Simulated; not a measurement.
# F8Ba2Cu2, PBE +U: a self-consistent calculation at fixed positions

Program: an electronic-structure code (development build), plane waves with its own PAW datasets. The cell is strained, with displaced atoms. It was generated, and needn't be a real material.

## Input

Lengths are in Å, energies in eV and positions fractional. Keys for the starting density, mixing and convergence are left out.

```yaml
crystal:
  lattice:
    - [4.456818, -0.017775, -0.020033]
    - [2.256151, -6.992719, -0.056616]
    - [0.024844, -0.037028, -5.57527]
  atoms:
    - { symbol: F, position: [0.934833, 0.134997, 0.013944] }
    - { symbol: F, position: [0.059367, 0.859472, 0.482122] }
    - { symbol: F, position: [0.544678, 0.055051, 0.675768] }
    - { symbol: F, position: [0.534935, 0.966421, 0.154496] }
    - { symbol: F, position: [0.252679, 0.393424, 0.764602] }
    - { symbol: F, position: [0.667779, 0.598533, 0.249539] }
    - { symbol: F, position: [0.332503, 0.337504, 0.264991] }
    - { symbol: F, position: [0.684055, 0.645129, 0.748829] }
    - { symbol: Ba, position: [0.131803, 0.76515, 0.016497] }
    - { symbol: Ba, position: [0.831098, 0.2667, 0.507447] }
    - { symbol: Cu, position: [0.423037, 0.175012, 0.988625] }
    - { symbol: Cu, position: [0.61997, 0.81539, 0.470865] }
kpoints:
  mp_grid: { grid: [4, 3, 3], shift: [0.5, 0.5, 0.0] }
magnetization:
  spin_polarized: true
scf:
  occupations: { method: fermi_dirac }
hamiltonian:
  pseudopotentials: { kind: paw }
  xc: pbe
  hubbard:
    projectors: all-electron-ortho-atomic
    sites: [{ species: Cu, l: d, u_eff: 4.03 }]
basis:
  ecutwfc: 420
```

## Result

- Free energy: -31624.3501 eV per cell, -2635.3625 eV per atom (its zero depends on the PAW datasets)
- Energy extrapolated to zero smearing: -31624.3493 eV per cell
- Valence electrons: 114
- k-points at the start of the run: 18
- Spin: collinear
- Total spin moment of the cell: about 0.0 μB

Electrons near each atom are the smooth valence density's integral over a sphere (radii in Å: F 0.96, Ba 1.40, Cu 1.40). The spheres may overlap, only waves up to 11 Å⁻¹ are summed, and the values aren't ionic charges. The spin moments are the program's own, from other spheres that don't overlap.

| Atom | Electrons | Spin moment, μB |
|---|---|---|
| F 1 | 6.71 | 0.00 |
| F 2 | 6.70 | 0.00 |
| F 3 | 6.74 | 0.00 |
| F 4 | 6.82 | -0.01 |
| F 5 | 6.69 | -0.06 |
| F 6 | 6.69 | 0.07 |
| F 7 | 6.71 | -0.06 |
| F 8 | 6.68 | 0.08 |
| Ba 9 | 7.35 | 0.00 |
| Ba 10 | 7.37 | 0.00 |
| Cu 11 | 19.37 | -0.70 |
| Cu 12 | 18.58 | 0.72 |

Long-wave Fourier components of the smooth valence density, as the integral over the cell of the density times exp(-iG·r), in electrons:

| h k l | d, Å | Re | Im |
|---|---|---|---|
| 0 1 0 | 6.983 | 18.2 | -1.03 |
| 0 0 1 | 5.575 | 0.94 | -3.13 |
| 0 1 1 | 4.385 | 7.94 | -27.4 |
| 0 1 -1 | 4.329 | -1.96 | -24.0 |
| 1 1 0 | 4.255 | -29.7 | 5.97 |
| 1 0 0 | 4.236 | -28.9 | 7.06 |
| 0 2 0 | 3.492 | -20.9 | -1.12 |
| 1 1 1 | 3.403 | -4.22 | 10.7 |
| 1 0 1 | 3.380 | -0.25 | -16.7 |
| 1 0 -1 | 3.366 | -4.14 | -22.2 |
| 1 1 -1 | 3.362 | 4.67 | 14.5 |
| 1 2 0 | 3.232 | 12.0 | 7.49 |
| 1 -1 0 | 3.207 | 11.8 | 0.65 |
| 0 2 1 | 2.977 | 10.5 | -28.1 |

This state isn't known to be the ground state.
